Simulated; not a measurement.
# Os2Ga4, PBE: a self-consistent calculation at fixed positions

Program: an electronic-structure code (development build), plane waves with its own PAW datasets. The cell matches entry 1522721 of the Crystallography Open Database, at 1.043 times its volume per atom.

## Input

Lengths are in Å, energies in eV and positions fractional. Keys for the starting density, mixing and convergence are left out.

```yaml
crystal:
  lattice:
    - [0.0, 4.806418, 0.0]
    - [0.0, -2.403209, 4.434783]
    - [4.178745, 2.403209, 0.0]
  atoms:
    - { symbol: Os, position: [0.0, 0.0, 0.0] }
    - { symbol: Os, position: [0.25, 0.5, 0.5] }
    - { symbol: Ga, position: [0.67, 0.0, 0.66] }
    - { symbol: Ga, position: [0.33, 0.0, 0.34] }
    - { symbol: Ga, position: [0.58, 0.5, 0.84] }
    - { symbol: Ga, position: [0.92, 0.5, 0.16] }
kpoints:
  mp_grid: { grid: [5, 4, 4], shift: [0.5, 0.0, 0.0] }
magnetization:
  spin_polarized: false
scf:
  occupations: { method: fermi_dirac }
  lower_state_search: "off"
hamiltonian:
  pseudopotentials: { kind: paw }
  xc: pbe
basis:
  ecutwfc: 420
```

## Result

- Free energy: -37902.0154 eV per cell, -6317.0026 eV per atom (its zero depends on the PAW datasets)
- Energy extrapolated to zero smearing: -37902.0136 eV per cell
- Valence electrons: 84
- k-points at the start of the run: 42
- Spin: not polarised

Electrons near each atom are the smooth valence density's integral over a sphere (radii in Å: Os 1.40, Ga 1.40). The spheres may overlap, only waves up to 11 Å⁻¹ are summed, and the values aren't ionic charges.

| Atom | Electrons |
|---|---|
| Os 1 | 14.87 |
| Os 2 | 14.87 |
| Ga 3 | 12.37 |
| Ga 4 | 12.37 |
| Ga 5 | 12.37 |
| Ga 6 | 12.37 |

Long-wave Fourier components of the smooth valence density, as its integral over the cell times exp(-iG·r), in electrons:

| h k l | d, Å | Re | Im |
|---|---|---|---|
| 1 0 0 | 3.771 | 1.32 | -1.32 |
| 1 0 1 | 3.771 | 1.32 | 1.32 |
| 1 -1 0 | 3.771 | 1.32 | 1.32 |
| 1 -1 1 | 3.771 | 1.32 | -1.32 |
| 0 1 1 | 3.041 | -1.11 | 0.00 |
| 0 1 -1 | 3.041 | -1.11 | 0.00 |
| 1 1 0 | 2.411 | -0.71 | -0.71 |
| 1 1 1 | 2.411 | -0.71 | 0.71 |
| 1 -2 0 | 2.411 | -0.71 | 0.71 |
| 1 -2 1 | 2.411 | -0.71 | -0.71 |
| 1 0 2 | 2.326 | 22.0 | -22.0 |
| 1 0 -1 | 2.326 | 22.0 | 22.0 |
| 1 -1 2 | 2.326 | 22.0 | 22.0 |
| 1 -1 -1 | 2.326 | 22.0 | -22.0 |

This state isn't known to be the ground state.
